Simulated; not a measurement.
# Cd2Tl4Zr2Se8, r2SCAN: a self-consistent calculation at fixed positions

Program: an electronic-structure code (development build), plane waves with its own PAW datasets. The cell is a slab in vacuum. It was generated, and needn't be a real material.

## Input

Lengths are in Å, energies in eV and positions fractional. Keys for the starting density, mixing and convergence are left out.

```yaml
crystal:
  lattice:
    - [9.212828, 0.0, 0.0]
    - [-4.086154, -7.625741, 0.0]
    - [0.0, 0.0, 15.260184]
  atoms:
    - { symbol: Cd, position: [0.180176, 0.686271, 0.26681] }
    - { symbol: Cd, position: [0.049276, 0.36117, 0.051926] }
    - { symbol: Tl, position: [0.686149, 0.742733, 0.293147] }
    - { symbol: Tl, position: [0.661867, 0.203337, 0.274123] }
    - { symbol: Tl, position: [0.51762, 0.3924, 0.044064] }
    - { symbol: Tl, position: [0.524297, 0.870729, 0.061233] }
    - { symbol: Zr, position: [0.169434, 0.239386, 0.264753] }
    - { symbol: Zr, position: [0.057818, 0.890888, 0.050546] }
    - { symbol: Se, position: [0.439334, 0.316846, 0.402298] }
    - { symbol: Se, position: [0.879058, 0.047201, 0.162152] }
    - { symbol: Se, position: [0.068656, 0.902513, 0.386439] }
    - { symbol: Se, position: [0.28885, 0.002068, 0.183076] }
    - { symbol: Se, position: [0.324188, 0.521972, 0.173653] }
    - { symbol: Se, position: [0.031544, 0.353185, 0.370717] }
    - { symbol: Se, position: [0.927231, 0.646723, 0.138603] }
    - { symbol: Se, position: [0.524966, 0.920566, 0.403117] }
kpoints:
  mp_grid: { grid: [3, 3, 1], shift: [0.5, 0.0, 0.0] }
magnetization:
  spin_polarized: false
scf:
  occupations: { method: fermi_dirac }
  lower_state_search: "off"
hamiltonian:
  pseudopotentials: { kind: paw }
  xc: r2scan
basis:
  ecutwfc: 500
```

## Result

- Free energy: -114587.5384 eV per cell, -7161.7212 eV per atom (its zero depends on the PAW datasets)
- Energy extrapolated to zero smearing: -114587.3690 eV per cell
- Valence electrons: 244
- k-points at the start of the run: 5
- Spin: not polarised

Electrons near each atom are the smooth valence density's integral over a sphere (radii in Å: Cd 1.40, Tl 1.40, Zr 1.40, Se 1.40). The spheres may overlap, only waves up to 11 Å⁻¹ are summed, and the values aren't ionic charges.

| Atom | Electrons |
|---|---|
| Cd 1 | 18.49 |
| Cd 2 | 18.58 |
| Tl 3 | 11.12 |
| Tl 4 | 11.14 |
| Tl 5 | 11.11 |
| Tl 6 | 11.12 |
| Zr 7 | 9.80 |
| Zr 8 | 9.98 |
| Se 9 | 14.67 |
| Se 10 | 14.94 |
| Se 11 | 14.68 |
| Se 12 | 14.97 |
| Se 13 | 15.10 |
| Se 14 | 14.93 |
| Se 15 | 15.14 |
| Se 16 | 14.72 |

Long-wave Fourier components of the smooth valence density, as its integral over the cell times exp(-iG·r), in electrons:

| h k l | d, Å | Re | Im |
|---|---|---|---|
| 0 0 1 | 15.260 | 27.9 | -167 |
| 1 0 0 | 8.120 | 20.6 | -35.5 |
| 1 -1 0 | 7.646 | -4.15 | 11.7 |
| 0 0 2 | 7.630 | -24.3 | -10.1 |
| 0 1 0 | 7.626 | 6.85 | 0.04 |
| 1 0 1 | 7.169 | -8.78 | -17.8 |
| 1 0 -1 | 7.169 | 45.1 | 16.4 |
| 1 -1 1 | 6.836 | 10.2 | 13.1 |
| 1 -1 -1 | 6.836 | -5.80 | 1.71 |
| 0 1 1 | 6.821 | -6.86 | -2.43 |
| 0 1 -1 | 6.821 | -18.5 | 10.9 |
| 1 0 2 | 5.561 | -8.38 | -5.89 |
| 1 0 -2 | 5.561 | -7.41 | 28.0 |
| 1 -1 2 | 5.401 | 11.8 | -5.27 |

This state isn't known to be the ground state.
